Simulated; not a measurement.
# Cs2V2O6, PBE +U: a self-consistent calculation at fixed positions

Program: an electronic-structure code (development build), plane waves with its own PAW datasets. The cell is a known structure type with other elements put in, at an estimated volume. It was generated, and needn't be a real material.

## Input

Lengths are in Å, energies in eV and positions fractional. Keys for the starting density, mixing and convergence are left out.

```yaml
crystal:
  lattice:
    - [-3.95477798, 0.0, 0.0]
    - [0.0, -5.76870539, 5.80996197]
    - [0.0, 2.88435269, 2.90498099]
  atoms:
    - { symbol: Cs, position: [0.0, 0.0, 0.0] }
    - { symbol: Cs, position: [0.0, 0.5, 0.0] }
    - { symbol: V, position: [0.5, 0.2603, 0.5206] }
    - { symbol: V, position: [0.5, 0.7603, 0.5206] }
    - { symbol: O, position: [0.0, 0.2322, 0.4644] }
    - { symbol: O, position: [0.0, 0.7322, 0.4644] }
    - { symbol: O, position: [0.5, 0.4816, 0.4906] }
    - { symbol: O, position: [0.5, 0.9816, 0.4906] }
    - { symbol: O, position: [0.5, 0.2453, 0.9632] }
    - { symbol: O, position: [0.5, 0.7453, 0.9632] }
kpoints:
  mp_grid: { grid: [5, 3, 5], shift: [0.0, 0.5, 0.0] }
magnetization:
  spin_polarized: true
scf:
  occupations: { method: fermi_dirac, width: 0.0284 }
hamiltonian:
  pseudopotentials: { kind: paw }
  xc: pbe
  hubbard:
    projectors: all-electron-ortho-atomic
    sites: [{ species: V, l: d, u_eff: 4.11 }, { species: O, l: p, u_eff: 0.0 }]
    v: [{ species: [V, O], l: [d, p], v: 0.24, r_cut: 2.178 }]
basis:
  ecutwfc: 420
```

## Result

- Free energy: -20566.2462 eV per cell, -2056.6246 eV per atom (its zero depends on the PAW datasets)
- Energy extrapolated to zero smearing: -20566.2462 eV per cell
- Valence electrons: 80
- k-points at the start of the run: 24
- Spin: collinear, with every site's spin moment under 0.01 μB

Electrons near each atom are the smooth valence density's integral over a sphere (radii in Å: Cs 1.40, V 1.40, O 0.95). The spheres may overlap, only waves up to 11 Å⁻¹ are summed, and the values aren't ionic charges.

| Atom | Electrons |
|---|---|
| Cs 1 | 6.85 |
| Cs 2 | 6.85 |
| V 3 | 12.91 |
| V 4 | 12.91 |
| O 5 | 5.62 |
| O 6 | 5.62 |
| O 7 | 5.62 |
| O 8 | 5.62 |
| O 9 | 5.62 |
| O 10 | 5.62 |

Long-wave Fourier components of the smooth valence density, as its integral over the cell times exp(-iG·r), in electrons:

| h k l | d, Å | Re | Im |
|---|---|---|---|
| 0 0 1 | 4.094 | -19.7 | 2.10 |
| 0 2 0 | 4.094 | -19.7 | 2.10 |
| 1 0 0 | 3.955 | -19.7 | 0.00 |
| 0 2 1 | 2.905 | 12.1 | -5.51 |
| 0 2 -1 | 2.884 | 12.8 | 0.00 |
| 1 0 1 | 2.844 | 12.5 | -5.52 |
| 1 0 -1 | 2.844 | 12.5 | 5.52 |
| 1 2 0 | 2.844 | 12.5 | -5.52 |
| 1 -2 0 | 2.844 | 12.5 | 5.52 |
| 1 2 1 | 2.341 | 10.6 | 10.9 |
| 1 -2 -1 | 2.341 | 10.6 | -10.9 |
| 1 2 -1 | 2.330 | 11.2 | 0.00 |
| 1 -2 1 | 2.330 | 11.2 | 0.00 |
| 0 0 2 | 2.047 | 29.8 | 3.29 |

This state isn't known to be the ground state.
